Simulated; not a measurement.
# Ga3Nd, PBE +U: a self-consistent calculation at fixed positions

Program: an electronic-structure code (development build), plane waves with its own PAW datasets. The cell is strained, with displaced atoms. It was generated, and needn't be a real material.

## Input

Lengths are in Å, energies in eV and positions fractional. Keys for the starting density, mixing and convergence are left out.

```yaml
crystal:
  lattice:
    - [4.493579, 0.05331, 0.013333]
    - [0.05331, 4.606436, 0.012492]
    - [0.013333, 0.012492, 4.637359]
  atoms:
    - { symbol: Ga, position: [0.027943, 0.492639, 0.488113], spin: 0.0 }
    - { symbol: Ga, position: [0.489291, 0.980246, 0.507224], spin: 0.0 }
    - { symbol: Ga, position: [0.488918, 0.501818, 0.005072], spin: 0.0 }
    - { symbol: Nd, position: [0.979427, 0.026017, 0.001282], spin: 3.0 }
kpoints:
  mp_grid: { grid: [4, 4, 4], shift: [0.5, 0.0, 0.5] }
magnetization:
  spin_polarized: true
scf:
  occupations: { method: fermi_dirac }
hamiltonian:
  pseudopotentials: { kind: paw }
  xc: pbe
  hubbard:
    projectors: all-electron-ortho-atomic
    sites: [{ species: Nd, l: f, u: 3.17, j: 0.58 }]
basis:
  ecutwfc: 420
```

## Result

- Free energy: -18681.9957 eV per cell, -4670.4989 eV per atom (its zero depends on the PAW datasets)
- Energy extrapolated to zero smearing: -18681.9618 eV per cell
- Valence electrons: 53
- k-points at the start of the run: 32
- Spin: collinear
- Total spin moment of the cell: about 3.1 μB

Electrons near each atom are the smooth valence density's integral over a sphere (radii in Å: Ga 1.40, Nd 1.40). The spheres may overlap, only waves up to 11 Å⁻¹ are summed, and the values aren't ionic charges. The spin moments are the program's own, from other spheres that don't overlap.

| Atom | Electrons | Spin moment, μB |
|---|---|---|
| Ga 1 | 11.75 | -0.01 |
| Ga 2 | 11.76 | -0.01 |
| Ga 3 | 11.76 | 0.00 |
| Nd 4 | 11.48 | 3.04 |

Eigenvalues of the Hubbard occupation matrices (spin up; spin down):

- Nd 4 4f: 0.02 0.02 0.02 0.02 0.99 1.00 1.00; 0.00 0.01 0.01 0.01 0.01 0.01 0.01

Long-wave Fourier components of the smooth valence density, as its integral over the cell times exp(-iG·r), in electrons:

| h k l | d, Å | Re | Im |
|---|---|---|---|
| 0 0 1 | 4.637 | -1.10 | -0.75 |
| 0 1 0 | 4.605 | -1.36 | -0.63 |
| 1 0 0 | 4.493 | -1.45 | -2.12 |
| 0 1 1 | 3.276 | -2.49 | -0.42 |
| 0 1 -1 | 3.259 | -2.32 | -3.17 |
| 1 1 0 | 3.254 | -2.13 | -0.28 |
| 1 0 1 | 3.236 | -2.39 | 1.64 |
| 1 0 -1 | 3.217 | -2.20 | 3.39 |
| 1 -1 0 | 3.179 | -2.55 | 5.33 |
| 1 1 1 | 2.674 | 30.7 | 0.76 |
| 1 1 -1 | 2.654 | 30.2 | 0.89 |
| 1 -1 1 | 2.623 | 30.0 | -0.19 |
| 1 -1 -1 | 2.622 | 29.7 | -0.04 |
| 0 0 2 | 2.319 | 27.3 | -0.12 |

This state isn't known to be the ground state. An open f shell has many self-consistent states, and a run often ends in a higher one.
